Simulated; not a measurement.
# Ba4As2Na3SO4F, a composed functional: a self-consistent calculation at fixed positions

Program: an electronic-structure code (development build), plane waves with its own PAW datasets. The cell is a stack of two films. It was generated, and needn't be a real material.

## Input

Lengths are in Å, energies in eV and positions fractional. Keys for the starting density, mixing and convergence are left out.

```yaml
crystal:
  lattice:
    - [5.047966, -0.001242, 0.011744]
    - [-0.078267, 4.959375, 0.012274]
    - [0.033976, 0.036037, 14.587475]
  atoms:
    - { symbol: Ba, position: [0.603678, 0.764589, 0.552045] }
    - { symbol: Ba, position: [0.108442, 0.261497, 0.552428] }
    - { symbol: Ba, position: [0.106259, 0.776277, 0.140034] }
    - { symbol: Ba, position: [0.60694, 0.270008, 0.328392] }
    - { symbol: As, position: [0.104668, 0.77608, 0.378567] }
    - { symbol: As, position: [0.599405, 0.268612, 0.086435] }
    - { symbol: Na, position: [0.19212, 0.199994, 0.75445] }
    - { symbol: Na, position: [0.174456, 0.685655, 0.911791] }
    - { symbol: Na, position: [0.703503, 0.689061, 0.752869] }
    - { symbol: S, position: [0.192509, 0.685929, 0.753987] }
    - { symbol: O, position: [0.02447, 0.525129, 0.696903] }
    - { symbol: O, position: [0.357048, 0.513558, 0.808125] }
    - { symbol: O, position: [0.381859, 0.871328, 0.699502] }
    - { symbol: O, position: [0.020879, 0.861212, 0.806111] }
    - { symbol: F, position: [0.688069, 0.183123, 0.913787] }
kpoints:
  mp_grid: { grid: [4, 4, 2], shift: [0.0, 0.5, 0.0] }
magnetization:
  spin_polarized: false
scf:
  occupations: { method: fermi_dirac, width: 0.0284 }
  lower_state_search: "off"
hamiltonian:
  pseudopotentials: { kind: paw }
  xc: { exchange: rpbe, correlation: none }
basis:
  ecutwfc: 420
```

## Result

- Free energy: -41509.3231 eV per cell, -2767.2882 eV per atom (its zero depends on the PAW datasets)
- Energy extrapolated to zero smearing: -41509.3128 eV per cell
- Valence electrons: 134
- k-points at the start of the run: 16
- Spin: not polarised

Electrons near each atom are the smooth valence density's integral over a sphere (radii in Å: Ba 1.40, As 1.40, Na 1.40, S 1.32, O 0.95, F 0.96). The spheres may overlap, only waves up to 11 Å⁻¹ are summed, and the values aren't ionic charges.

| Atom | Electrons |
|---|---|
| Ba 1 | 7.50 |
| Ba 2 | 7.50 |
| Ba 3 | 7.31 |
| Ba 4 | 7.34 |
| As 5 | 13.97 |
| As 6 | 13.76 |
| Na 7 | 9.31 |
| Na 8 | 8.86 |
| Na 9 | 9.20 |
| S 10 | 10.78 |
| O 11 | 6.13 |
| O 12 | 6.10 |
| O 13 | 5.98 |
| O 14 | 6.09 |
| F 15 | 6.59 |

Long-wave Fourier components of the smooth valence density, as its integral over the cell times exp(-iG·r), in electrons:

| h k l | d, Å | Re | Im |
|---|---|---|---|
| 0 0 1 | 14.587 | 0.05 | 26.5 |
| 0 0 2 | 7.294 | -18.2 | 5.65 |
| 1 0 0 | 5.047 | 5.76 | -14.2 |
| 0 1 0 | 4.959 | -4.96 | 13.6 |
| 0 0 3 | 4.862 | -1.69 | -30.8 |
| 1 0 1 | 4.777 | 2.00 | 11.2 |
| 1 0 -1 | 4.763 | -21.2 | 2.47 |
| 0 1 1 | 4.702 | -13.5 | -18.3 |
| 0 1 -1 | 4.688 | 8.82 | -6.03 |
| 1 0 2 | 4.160 | 2.64 | 23.7 |
| 1 0 -2 | 4.141 | -15.7 | -0.60 |
| 0 1 2 | 4.111 | -10.4 | -11.6 |
| 0 1 -2 | 4.092 | 18.1 | -14.0 |
| 0 0 4 | 3.647 | -8.39 | -11.1 |

This state isn't known to be the ground state.
